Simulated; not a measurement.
# Cu2CaS2, PBE: a self-consistent calculation at fixed positions

Program: an electronic-structure code (development build), plane waves with its own PAW datasets. The cell matches entry 4001658 of the Crystallography Open Database, at 1.013 times its volume per atom.

## Input

Lengths are in Å, energies in eV and positions fractional. Keys for the starting density, mixing and convergence are left out.

```yaml
crystal:
  lattice:
    - [1.978235, 3.426403, 0.0]
    - [-1.978235, 3.426403, 0.0]
    - [0.0, 0.0, 6.550267]
  atoms:
    - { symbol: Cu, position: [0.3333, 0.3334, 0.37649] }
    - { symbol: Cu, position: [0.6667, 0.6666, 0.62351] }
    - { symbol: Ca, position: [0.0, 0.0, 0.0] }
    - { symbol: S, position: [0.3333, 0.3334, 0.7463] }
    - { symbol: S, position: [0.6667, 0.6666, 0.2537] }
kpoints:
  mp_grid: { grid: [5, 5, 3], shift: [0.0, 0.0, 0.0] }
magnetization:
  spin_polarized: false
scf:
  occupations: { method: fermi_dirac }
  lower_state_search: "off"
hamiltonian:
  pseudopotentials: { kind: paw }
  xc: pbe
basis:
  ecutwfc: 420
```

## Result

- Free energy: -16875.9970 eV per cell, -3375.1994 eV per atom (its zero depends on the PAW datasets)
- Energy extrapolated to zero smearing: -16875.9968 eV per cell
- Valence electrons: 60
- k-points at the start of the run: 24
- Spin: not polarised

Electrons near each atom are the smooth valence density's integral over a sphere (radii in Å: Cu 1.40, Ca 1.40, S 1.32). The spheres may overlap, only waves up to 11 Å⁻¹ are summed, and the values aren't ionic charges.

| Atom | Electrons |
|---|---|
| Cu 1 | 18.53 |
| Cu 2 | 18.53 |
| Ca 3 | 8.49 |
| S 4 | 5.47 |
| S 5 | 5.47 |

Long-wave Fourier components of the smooth valence density, as its integral over the cell times exp(-iG·r), in electrons:

| h k l | d, Å | Re | Im |
|---|---|---|---|
| 0 0 1 | 6.550 | -17.1 | 0.00 |
| 0 1 0 | 3.426 | -12.4 | 0.00 |
| 1 1 0 | 3.426 | -12.4 | 0.00 |
| 1 0 0 | 3.426 | -12.4 | 0.00 |
| 0 0 2 | 3.275 | 0.50 | 0.00 |
| 0 1 1 | 3.036 | 3.04 | 0.00 |
| 0 1 -1 | 3.036 | 29.2 | 0.00 |
| 1 0 1 | 3.036 | 3.02 | 0.00 |
| 1 0 -1 | 3.036 | 29.2 | 0.00 |
| 1 1 1 | 3.036 | 29.2 | 0.00 |
| 1 1 -1 | 3.036 | 3.02 | 0.00 |
| 0 1 2 | 2.368 | 28.0 | 0.00 |
| 0 1 -2 | 2.368 | -16.4 | 0.00 |
| 1 0 2 | 2.368 | 28.0 | 0.00 |

This state isn't known to be the ground state.
